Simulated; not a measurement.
# F12Fe2Sn2C, PBE: a self-consistent calculation at fixed positions

Program: an electronic-structure code (development build), plane waves with its own PAW datasets. The cell is a crystal's, with a point defect. It was generated, and needn't be a real material.

## Input

Lengths are in Å, energies in eV and positions fractional. Keys for the starting density, mixing and convergence are left out.

```yaml
crystal:
  lattice:
    - [5.541224, 3.164124, -4.764025]
    - [-2.776697, 4.69935, -0.037241]
    - [2.779825, 1.530005, 4.740593]
  atoms:
    - { symbol: F, position: [0.07658, 0.920044, 0.32578], spin: 0.0 }
    - { symbol: F, position: [0.586225, 0.381862, 0.86082], spin: 0.0 }
    - { symbol: F, position: [0.379807, 0.80119, 0.632652], spin: 0.0 }
    - { symbol: F, position: [0.879804, 0.297025, 0.12813], spin: 0.0 }
    - { symbol: F, position: [0.274564, 0.296934, 0.528028], spin: 0.0 }
    - { symbol: F, position: [0.786384, 0.808876, 0.04475], spin: 0.0 }
    - { symbol: F, position: [0.40413, 0.606287, 0.145183], spin: 0.0 }
    - { symbol: F, position: [0.921739, 0.12364, 0.624293], spin: 0.0 }
    - { symbol: F, position: [0.113877, 0.692005, 0.870283], spin: 0.0 }
    - { symbol: F, position: [0.630916, 0.198268, 0.344879], spin: 0.0 }
    - { symbol: F, position: [0.23519, 0.201693, 0.963842], spin: 0.0 }
    - { symbol: F, position: [0.731146, 0.699363, 0.51016], spin: 0.0 }
    - { symbol: Fe, position: [0.005207, 0.503319, 0.516757], spin: 4.0 }
    - { symbol: Fe, position: [0.474118, 0.011485, 0.003634], spin: 4.0 }
    - { symbol: Sn, position: [0.997923, 0.961707, 0.978473], spin: 0.0 }
    - { symbol: Sn, position: [0.519339, 0.548774, 0.506763], spin: 0.0 }
    - { symbol: C, position: [0.786058, 0.963138, 0.259183], spin: 0.0 }
kpoints:
  mp_grid: { grid: [3, 4, 3], shift: [0.0, 0.5, 0.5] }
magnetization:
  spin_polarized: true
scf:
  occupations: { method: gaussian, width: 0.0511 }
hamiltonian:
  pseudopotentials: { kind: paw }
  xc: pbe
basis:
  ecutwfc: 420
```

## Result

- Free energy: -30947.0808 eV per cell, -1820.4165 eV per atom (its zero depends on the PAW datasets)
- Energy extrapolated to zero smearing: -30947.0752 eV per cell
- Valence electrons: 148
- k-points at the start of the run: 18
- Spin: collinear
- Total spin moment of the cell: about 6.6 μB

Electrons near each atom are the smooth valence density's integral over a sphere (radii in Å: F 0.96, Fe 1.40, Sn 1.40, C 1.06). The spheres may overlap, only waves up to 11 Å⁻¹ are summed, and the values aren't ionic charges. The spin moments are the program's own, from other spheres that don't overlap.

| Atom | Electrons | Spin moment, μB |
|---|---|---|
| F 1 | 6.65 | -0.03 |
| F 2 | 6.62 | 0.01 |
| F 3 | 6.70 | 0.01 |
| F 4 | 6.61 | -0.02 |
| F 5 | 6.59 | 0.00 |
| F 6 | 6.84 | -0.04 |
| F 7 | 6.60 | 0.00 |
| F 8 | 6.62 | 0.03 |
| F 9 | 6.73 | 0.00 |
| F 10 | 6.62 | 0.00 |
| F 11 | 6.62 | 0.04 |
| F 12 | 6.75 | 0.00 |
| Fe 13 | 14.55 | 3.33 |
| Fe 14 | 14.59 | 3.33 |
| Sn 15 | 12.61 | -0.01 |
| Sn 16 | 12.41 | -0.01 |
| C 17 | 3.51 | -0.24 |

Long-wave Fourier components of the smooth valence density, as its integral over the cell times exp(-iG·r), in electrons:

| h k l | d, Å | Re | Im |
|---|---|---|---|
| 1 0 0 | 7.952 | 2.43 | 2.07 |
| 0 0 1 | 5.695 | 0.82 | -0.73 |
| 0 1 0 | 5.457 | 3.92 | 3.42 |
| 1 0 -1 | 4.748 | -13.1 | -4.56 |
| 1 0 1 | 4.521 | 6.16 | -3.14 |
| 1 -1 0 | 4.518 | 6.91 | -0.22 |
| 1 1 0 | 4.481 | 6.27 | 1.10 |
| 0 1 -1 | 3.986 | 36.4 | 4.27 |
| 2 0 0 | 3.976 | 31.2 | 4.80 |
| 0 1 1 | 3.896 | 32.2 | -7.46 |
| 1 1 -1 | 3.607 | -2.08 | 10.4 |
| 1 -1 -1 | 3.558 | -4.93 | -8.48 |
| 1 -1 1 | 3.522 | 1.72 | -9.95 |
| 1 1 1 | 3.442 | 5.45 | 4.16 |

This state isn't known to be the ground state.
